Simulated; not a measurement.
# Ba2Si10, PBE: a self-consistent calculation at fixed positions

Program: an electronic-structure code (development build), plane waves with its own PAW datasets. The cell is a known structure type with other elements put in, then strained and with its atoms displaced. It was generated, and needn't be a real material.

## Input

Lengths are in Å, energies in eV and positions fractional. Keys for the starting density, mixing and convergence are left out.

```yaml
crystal:
  lattice:
    - [-0.047325, 4.576596, -0.030502]
    - [7.929693, -0.081019, -0.177415]
    - [4.087081, 2.290731, -6.942059]
  atoms:
    - { symbol: Ba, position: [0.027305, 0.781555, 0.435353] }
    - { symbol: Ba, position: [0.964568, 0.220044, 0.567256] }
    - { symbol: Si, position: [0.286954, 0.044227, 0.917415] }
    - { symbol: Si, position: [0.703889, 0.949273, 0.087504] }
    - { symbol: Si, position: [0.797291, 0.711693, 0.891691] }
    - { symbol: Si, position: [0.806151, 0.407099, 0.888039] }
    - { symbol: Si, position: [0.185809, 0.598856, 0.113553] }
    - { symbol: Si, position: [0.196738, 0.28717, 0.113628] }
    - { symbol: Si, position: [0.372485, 0.395512, 0.752253] }
    - { symbol: Si, position: [0.370633, 0.847283, 0.756493] }
    - { symbol: Si, position: [0.622182, 0.148094, 0.253959] }
    - { symbol: Si, position: [0.613341, 0.594415, 0.259912] }
kpoints:
  mp_grid: { grid: [4, 3, 3], shift: [0.5, 0.5, 0.0] }
magnetization:
  spin_polarized: false
scf:
  occupations: { method: fermi_dirac }
  lower_state_search: "off"
hamiltonian:
  pseudopotentials: { kind: paw }
  xc: pbe
basis:
  ecutwfc: 420
```

## Result

- Free energy: -18257.8980 eV per cell, -1521.4915 eV per atom (its zero depends on the PAW datasets)
- Energy extrapolated to zero smearing: -18257.8177 eV per cell
- Valence electrons: 60
- k-points at the start of the run: 18
- Spin: not polarised

Electrons near each atom are the smooth valence density's integral over a sphere (radii in Å: Ba 1.40, Si 1.40). The spheres may overlap, only waves up to 11 Å⁻¹ are summed, and the values aren't ionic charges.

| Atom | Electrons |
|---|---|
| Ba 1 | 7.42 |
| Ba 2 | 7.41 |
| Si 3 | 3.38 |
| Si 4 | 3.34 |
| Si 5 | 3.39 |
| Si 6 | 3.37 |
| Si 7 | 3.39 |
| Si 8 | 3.37 |
| Si 9 | 3.35 |
| Si 10 | 3.33 |
| Si 11 | 3.28 |
| Si 12 | 3.32 |

Long-wave Fourier components of the smooth valence density, as its integral over the cell times exp(-iG·r), in electrons:

| h k l | d, Å | Re | Im |
|---|---|---|---|
| 0 1 1 | 6.989 | 1.63 | 0.16 |
| 0 0 1 | 6.833 | 0.57 | -0.07 |
| 0 1 0 | 6.727 | 0.95 | 0.09 |
| 1 0 1 | 4.357 | -6.73 | -0.23 |
| 1 0 0 | 4.321 | 6.60 | 0.10 |
| 0 1 2 | 4.026 | -4.87 | 0.15 |
| 1 -1 0 | 3.999 | 0.22 | -0.07 |
| 0 2 1 | 3.961 | 4.00 | -0.11 |
| 1 1 1 | 3.927 | 0.11 | -0.14 |
| 0 1 -1 | 3.876 | -4.27 | 0.15 |
| 0 2 2 | 3.494 | -6.81 | 0.31 |
| 1 -1 -1 | 3.467 | 0.70 | 0.02 |
| 1 1 2 | 3.455 | -0.75 | 0.02 |
| 1 -1 1 | 3.436 | -0.53 | -0.10 |

This state isn't known to be the ground state.
